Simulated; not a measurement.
# I8Al8La12, r2SCAN: a self-consistent calculation at fixed positions

Program: an electronic-structure code (development build), plane waves with its own PAW datasets. The cell is strained, with displaced atoms. It was generated, and needn't be a real material.

## Input

Lengths are in Å, energies in eV and positions fractional. Keys for the starting density, mixing and convergence are left out.

```yaml
crystal:
  lattice:
    - [0.09542, 8.322708, -0.01032]
    - [9.701759, -1.971686, 0.045804]
    - [-3.436449, -2.105821, -10.319009]
  atoms:
    - { symbol: I, position: [0.182614, 0.990263, 0.829363] }
    - { symbol: I, position: [0.707714, 0.974956, 0.82918] }
    - { symbol: I, position: [0.293017, 0.021339, 0.154853] }
    - { symbol: I, position: [0.805537, 0.011966, 0.167947] }
    - { symbol: Al, position: [0.779175, 0.611519, 0.470022] }
    - { symbol: Al, position: [0.303801, 0.598815, 0.488699] }
    - { symbol: Al, position: [0.712388, 0.386279, 0.544091] }
    - { symbol: Al, position: [0.228714, 0.378129, 0.521139] }
    - { symbol: La, position: [0.119365, 0.643313, 0.706101] }
    - { symbol: La, position: [0.593299, 0.619084, 0.690209] }
    - { symbol: La, position: [0.431286, 0.389827, 0.297111] }
    - { symbol: La, position: [0.932385, 0.386505, 0.310724] }
    - { symbol: La, position: [0.876346, 0.94147, 0.600858] }
    - { symbol: La, position: [0.403206, 0.93963, 0.622336] }
    - { symbol: La, position: [0.597381, 0.039493, 0.377725] }
    - { symbol: La, position: [0.102532, 0.046391, 0.374829] }
    - { symbol: La, position: [0.21976, 0.716584, 0.203682] }
    - { symbol: La, position: [0.7384, 0.703806, 0.185812] }
    - { symbol: La, position: [0.317603, 0.330557, 0.829277] }
    - { symbol: La, position: [0.78187, 0.335518, 0.812302] }
    - { symbol: I, position: [0.415992, 0.664872, 0.958858] }
    - { symbol: I, position: [0.901897, 0.642649, 0.940905] }
    - { symbol: I, position: [0.123459, 0.349279, 0.061018] }
    - { symbol: I, position: [0.593597, 0.332478, 0.051817] }
    - { symbol: Al, position: [0.521717, 0.719991, 0.397848] }
    - { symbol: Al, position: [0.044416, 0.719679, 0.409039] }
    - { symbol: Al, position: [0.967782, 0.252107, 0.576853] }
    - { symbol: Al, position: [0.472139, 0.252865, 0.578438] }
kpoints:
  mp_grid: { grid: [3, 2, 2], shift: [0.5, 0.0, 0.0] }
magnetization:
  spin_polarized: false
scf:
  occupations: { method: methfessel_paxton, width: 0.033 }
  lower_state_search: "off"
hamiltonian:
  pseudopotentials: { kind: paw }
  xc: r2scan
basis:
  ecutwfc: 500
```

## Result

- Free energy: -139747.2140 eV per cell, -4990.9719 eV per atom (its zero depends on the PAW datasets)
- Energy extrapolated to zero smearing: -139747.2133 eV per cell
- Valence electrons: 292
- k-points at the start of the run: 8
- Spin: not polarised

Electrons near each atom are the smooth valence density's integral over a sphere (radii in Å: I 1.40, Al 1.40, La 1.40). The spheres may overlap, only waves up to 11 Å⁻¹ are summed, and the values aren't ionic charges.

| Atom | Electrons |
|---|---|
| I 1 | 15.22 |
| I 2 | 15.23 |
| I 3 | 15.22 |
| I 4 | 15.26 |
| Al 5 | 2.26 |
| Al 6 | 2.43 |
| Al 7 | 2.32 |
| Al 8 | 2.35 |
| La 9 | 8.20 |
| La 10 | 8.31 |
| La 11 | 8.26 |
| La 12 | 8.22 |
| La 13 | 8.27 |
| La 14 | 8.25 |
| La 15 | 8.27 |
| La 16 | 8.29 |
| La 17 | 8.26 |
| La 18 | 8.24 |
| La 19 | 8.21 |
| La 20 | 8.27 |
| I 21 | 15.21 |
| I 22 | 15.25 |
| I 23 | 15.19 |
| I 24 | 15.22 |
| Al 25 | 2.25 |
| Al 26 | 2.20 |
| Al 27 | 2.10 |
| Al 28 | 2.26 |

Long-wave Fourier components of the smooth valence density, as the integral over the cell of the density times exp(-iG·r), in electrons:

| h k l | d, Å | Re | Im |
|---|---|---|---|
| 0 0 1 | 10.306 | 46.3 | -2.22 |
| 0 1 0 | 9.219 | 13.4 | 4.69 |
| 0 1 -1 | 8.309 | 1.16 | 0.05 |
| 1 0 0 | 7.900 | -2.84 | -0.39 |
| 1 0 -1 | 7.232 | 2.32 | -0.50 |
| 1 -1 0 | 6.931 | 6.60 | -1.47 |
| 0 1 1 | 5.989 | -30.5 | -4.59 |
| 1 -1 1 | 5.788 | 5.86 | -4.74 |
| 1 -1 -1 | 5.716 | 1.83 | -3.05 |
| 1 1 -1 | 5.665 | -3.50 | -1.29 |
| 1 0 1 | 5.611 | -4.67 | -4.78 |
| 1 1 0 | 5.363 | 0.97 | 2.84 |
| 0 1 -2 | 5.268 | -29.3 | 0.68 |
| 0 0 2 | 5.153 | -15.1 | -0.66 |

This state isn't known to be the ground state.
